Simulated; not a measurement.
# Ag4Yb4, a composed functional: a self-consistent calculation at fixed positions

Program: an electronic-structure code (development build), plane waves with its own PAW datasets. The cell is strained, with displaced atoms. It was generated, and needn't be a real material.

## Input

Lengths are in Å, energies in eV and positions fractional. Keys for the starting density, mixing and convergence are left out.

```yaml
crystal:
  lattice:
    - [7.277624, 0.055507, -0.112138]
    - [0.034153, 4.54566, -0.014551]
    - [-0.089104, -0.018791, 5.892987]
  atoms:
    - { symbol: Ag, position: [0.064167, 0.233405, 0.602366] }
    - { symbol: Ag, position: [0.475914, 0.746486, 0.093792] }
    - { symbol: Ag, position: [0.508041, 0.253048, 0.865356] }
    - { symbol: Ag, position: [0.943571, 0.782124, 0.410745] }
    - { symbol: Yb, position: [0.170673, 0.228546, 0.134605] }
    - { symbol: Yb, position: [0.334563, 0.750617, 0.638948] }
    - { symbol: Yb, position: [0.666463, 0.257729, 0.358936] }
    - { symbol: Yb, position: [0.857628, 0.73879, 0.83433] }
kpoints:
  mp_grid: { grid: [3, 4, 3], shift: [0.0, 0.0, 0.5] }
magnetization:
  spin_polarized: false
scf:
  occupations: { method: fermi_dirac }
  lower_state_search: "off"
hamiltonian:
  pseudopotentials: { kind: paw }
  xc: { exchange: { rpw86: 0.2, rpbe: 0.8 }, correlation: pbesol }
basis:
  ecutwfc: 420
```

## Result

- Free energy: -85791.2070 eV per cell, -10723.9009 eV per atom (its zero depends on the PAW datasets)
- Energy extrapolated to zero smearing: -85791.0208 eV per cell
- Valence electrons: 172
- k-points at the start of the run: 19
- Spin: not polarised

Electrons near each atom are the smooth valence density's integral over a sphere (radii in Å: Ag 1.40, Yb 1.40). The spheres may overlap, only waves up to 11 Å⁻¹ are summed, and the values aren't ionic charges.

| Atom | Electrons |
|---|---|
| Ag 1 | 18.30 |
| Ag 2 | 18.24 |
| Ag 3 | 18.25 |
| Ag 4 | 18.32 |
| Yb 5 | 22.04 |
| Yb 6 | 22.10 |
| Yb 7 | 22.03 |
| Yb 8 | 22.08 |

Long-wave Fourier components of the smooth valence density, as its integral over the cell times exp(-iG·r), in electrons:

| h k l | d, Å | Re | Im |
|---|---|---|---|
| 1 0 0 | 7.274 | -0.18 | -4.68 |
| 0 0 1 | 5.891 | -4.87 | 6.70 |
| 1 0 -1 | 4.648 | -27.2 | -6.12 |
| 0 1 0 | 4.545 | 4.54 | -0.07 |
| 1 0 1 | 4.511 | -17.4 | -3.41 |
| 1 1 0 | 3.881 | -0.76 | -0.71 |
| 1 -1 0 | 3.829 | 11.9 | -6.48 |
| 2 0 0 | 3.637 | 16.8 | 4.42 |
| 0 1 -1 | 3.609 | 19.9 | 1.78 |
| 0 1 1 | 3.588 | -25.0 | -3.89 |
| 1 1 -1 | 3.273 | -22.3 | -0.04 |
| 1 -1 -1 | 3.227 | 17.7 | 1.46 |
| 1 1 1 | 3.209 | -33.7 | -8.34 |
| 1 -1 1 | 3.194 | 27.7 | 0.37 |

This state isn't known to be the ground state.
